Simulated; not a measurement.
# LaO, PBE0: a self-consistent calculation at fixed positions

Program: an electronic-structure code (development build), plane waves with its own PAW datasets. The cell is a known structure type with other elements put in, then strained and with its atoms displaced. It was generated, and needn't be a real material.

## Input

Lengths are in Å, energies in eV and positions fractional. Keys for the starting density, mixing and convergence are left out.

```yaml
crystal:
  lattice:
    - [-0.054854, 2.74708, 2.777855]
    - [2.748646, -0.028804, 2.751805]
    - [2.737675, 2.71006, -0.017833]
  atoms:
    - { symbol: La, position: [0.967476, 0.987177, 0.00091] }
    - { symbol: O, position: [0.577456, 0.541339, 0.322589] }
kpoints:
  mp_grid: { grid: [3, 3, 3], shift: [0, 0, 0] }
magnetization:
  spin_polarized: false
scf:
  occupations: { method: cold, width: 0.214 }
hamiltonian:
  pseudopotentials: { kind: paw }
  xc: pbe0
basis:
  ecutwfc: 420
```

## Result

The hybrid ran on the mesh above. Its free energy and density were then corrected to a 6×6×6 mesh, by adding the change that a PBE run showed between the two meshes.

- Free energy: -6822.9444 eV per cell, -3411.4722 eV per atom (its zero depends on the PAW datasets)
- Valence electrons: 17
- k-points at the start of the run: 14
- Spin: not polarised

Electrons near each atom are the smooth valence density's integral over a sphere (radii in Å: La 1.40, O 0.95). The spheres may overlap, only waves up to 11 Å⁻¹ are summed, and the values aren't ionic charges.

| Atom | Electrons |
|---|---|
| La 1 | 8.21 |
| O 2 | 5.62 |

Long-wave Fourier components of the smooth valence density, as its integral over the cell times exp(-iG·r), in electrons:

| h k l | d, Å | Re | Im |
|---|---|---|---|
| 1 0 0 | 3.235 | 0.21 | 3.19 |
| 0 1 0 | 3.195 | -0.14 | 1.61 |
| 0 0 1 | 3.177 | 2.29 | -4.26 |
| 1 1 1 | 3.151 | -0.23 | -0.52 |
| 1 1 0 | 2.773 | 6.50 | -1.97 |
| 0 1 1 | 2.770 | 6.22 | 3.51 |
| 1 0 1 | 2.742 | 6.77 | 3.19 |
| 1 0 -1 | 1.976 | 1.22 | -2.69 |
| 1 -1 0 | 1.972 | 4.19 | -0.51 |
| 2 1 1 | 1.953 | 4.00 | 0.24 |
| 0 1 -1 | 1.947 | 1.78 | -2.73 |
| 1 2 1 | 1.944 | 4.00 | 0.74 |
| 1 1 2 | 1.926 | 1.42 | 3.17 |
| 1 -1 -1 | 1.688 | 0.03 | 2.21 |

This state isn't known to be the ground state.
